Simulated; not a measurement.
# Hf2Pd2K2O6, PBE: a self-consistent calculation at fixed positions

Program: an electronic-structure code (development build), plane waves with its own PAW datasets. The cell is a known structure type with other elements put in, then strained and with its atoms displaced. It was generated, and needn't be a real material.

## Input

Lengths are in Å, energies in eV and positions fractional. Keys for the starting density, mixing and convergence are left out.

```yaml
crystal:
  lattice:
    - [0.017923, 3.673321, -0.005006]
    - [6.213091, -1.806771, -0.060228]
    - [1.835234, 0.017538, -6.689487]
  atoms:
    - { symbol: Hf, position: [0.650277, 0.295269, 0.921872] }
    - { symbol: Hf, position: [0.354526, 0.696744, 0.076685] }
    - { symbol: Pd, position: [0.009493, 0.012955, 0.226174] }
    - { symbol: Pd, position: [0.989113, 0.992816, 0.77808] }
    - { symbol: K, position: [0.366493, 0.714328, 0.558041] }
    - { symbol: K, position: [0.6363, 0.285309, 0.435145] }
    - { symbol: O, position: [0.827224, 0.661555, 0.867123] }
    - { symbol: O, position: [0.165653, 0.332339, 0.126424] }
    - { symbol: O, position: [0.49244, 0.99183, 0.806299] }
    - { symbol: O, position: [0.511697, 0.020135, 0.197356] }
    - { symbol: O, position: [0.15283, 0.304183, 0.722915] }
    - { symbol: O, position: [0.857735, 0.69515, 0.276028] }
kpoints:
  mp_grid: { grid: [5, 3, 3], shift: [0.5, 0.5, 0.5] }
magnetization:
  spin_polarized: false
scf:
  occupations: { method: fermi_dirac }
  lower_state_search: "off"
hamiltonian:
  pseudopotentials: { kind: paw }
  xc: pbe
basis:
  ecutwfc: 420
```

## Result

- Free energy: -51871.0794 eV per cell, -4322.5899 eV per atom (its zero depends on the PAW datasets)
- Energy extrapolated to zero smearing: -51871.0108 eV per cell
- Valence electrons: 142
- k-points at the start of the run: 23
- Spin: not polarised

Electrons near each atom are the smooth valence density's integral over a sphere (radii in Å: Hf 1.40, Pd 1.40, K 1.40, O 0.95). The spheres may overlap, only waves up to 11 Å⁻¹ are summed, and the values aren't ionic charges.

| Atom | Electrons |
|---|---|
| Hf 1 | 24.01 |
| Hf 2 | 23.93 |
| Pd 3 | 18.61 |
| Pd 4 | 18.60 |
| K 5 | 7.99 |
| K 6 | 8.00 |
| O 7 | 5.72 |
| O 8 | 5.76 |
| O 9 | 5.94 |
| O 10 | 5.93 |
| O 11 | 5.76 |
| O 12 | 5.73 |

Long-wave Fourier components of the smooth valence density, as its integral over the cell times exp(-iG·r), in electrons:

| h k l | d, Å | Re | Im |
|---|---|---|---|
| 0 0 1 | 6.671 | 42.1 | -0.09 |
| 0 1 0 | 5.984 | 16.2 | -1.46 |
| 0 1 1 | 5.223 | 11.4 | -0.42 |
| 0 1 -1 | 3.948 | -17.3 | -0.85 |
| 1 0 0 | 3.520 | -3.52 | 0.57 |
| 1 -1 0 | 3.503 | -2.22 | 1.12 |
| 0 0 2 | 3.335 | -11.7 | 1.27 |
| 0 1 2 | 3.327 | -11.1 | 2.10 |
| 1 0 1 | 3.226 | -19.6 | 0.20 |
| 1 -1 -1 | 3.206 | -17.8 | 0.97 |
| 0 2 1 | 3.061 | -23.8 | -1.70 |
| 1 0 -1 | 3.011 | 0.30 | 0.42 |
| 1 -1 1 | 3.007 | -1.30 | 0.65 |
| 0 2 0 | 2.992 | -16.6 | -3.15 |

This state isn't known to be the ground state.
